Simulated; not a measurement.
# I2Sr4N2, PBE: a self-consistent calculation at fixed positions

Program: an electronic-structure code (development build), plane waves with its own PAW datasets. The cell is a slab in vacuum. It was generated, and needn't be a real material.

## Input

Lengths are in Å, energies in eV and positions fractional. Keys for the starting density, mixing and convergence are left out.

```yaml
crystal:
  lattice:
    - [4.031489, 0.0, 0.0]
    - [-1.992374, 3.498577, 0.0]
    - [0.0, 0.0, 29.76183571]
  atoms:
    - { symbol: I, position: [0.770646, 0.246596, 0.46192538] }
    - { symbol: I, position: [0.484508, 0.538634, 0.71439934] }
    - { symbol: Sr, position: [0.077559, 0.918353, 0.37442266] }
    - { symbol: Sr, position: [0.823341, 0.197129, 0.63268095] }
    - { symbol: Sr, position: [0.709237, 0.251715, 0.28560066] }
    - { symbol: Sr, position: [0.453558, 0.564248, 0.54423638] }
    - { symbol: "N", position: [0.401201, 0.626076, 0.32713956] }
    - { symbol: "N", position: [0.099903, 0.867333, 0.58675812] }
kpoints:
  mp_grid: { grid: [5, 5, 1], shift: [0.5, 0.0, 0.0] }
magnetization:
  spin_polarized: false
scf:
  occupations: { method: fermi_dirac }
  lower_state_search: "off"
hamiltonian:
  pseudopotentials: { kind: paw }
  xc: pbe
efield:
  axis: 3
  dipole_correction: true
basis:
  ecutwfc: 420
```

## Result

- Free energy: -29977.6854 eV per cell, -3747.2107 eV per atom (its zero depends on the PAW datasets)
- Energy extrapolated to zero smearing: -29977.6253 eV per cell
- Valence electrons: 84
- k-points at the start of the run: 13
- Spin: not polarised

Electrons near each atom are the smooth valence density's integral over a sphere (radii in Å: I 1.40, Sr 1.40, N 1.02). The spheres may overlap, only waves up to 11 Å⁻¹ are summed, and the values aren't ionic charges.

| Atom | Electrons |
|---|---|
| I 1 | 15.18 |
| I 2 | 15.07 |
| Sr 3 | 8.08 |
| Sr 4 | 8.10 |
| Sr 5 | 8.10 |
| Sr 6 | 8.12 |
| N 7 | 4.64 |
| N 8 | 4.63 |

Long-wave Fourier components of the smooth valence density, as its integral over the cell times exp(-iG·r), in electrons:

| h k l | d, Å | Re | Im |
|---|---|---|---|
| 0 0 1 | 29.762 | -52.0 | 4.06 |
| 0 0 2 | 14.881 | -2.25 | -0.73 |
| 0 0 3 | 9.921 | 16.5 | -4.77 |
| 0 0 4 | 7.441 | 6.20 | 3.29 |
| 0 0 5 | 5.952 | -16.4 | 1.65 |
| 0 0 6 | 4.960 | -1.32 | 1.50 |
| 0 0 7 | 4.252 | 15.0 | -12.3 |
| 0 0 8 | 3.720 | -5.09 | 17.3 |
| 1 0 0 | 3.503 | -9.26 | 11.6 |
| 0 1 0 | 3.499 | -9.54 | -8.62 |
| 1 -1 0 | 3.483 | -1.41 | 6.89 |
| 1 0 1 | 3.479 | 3.14 | -17.3 |
| 1 0 -1 | 3.479 | -2.88 | -0.29 |
| 0 1 1 | 3.475 | -2.98 | -2.95 |

This state isn't known to be the ground state.
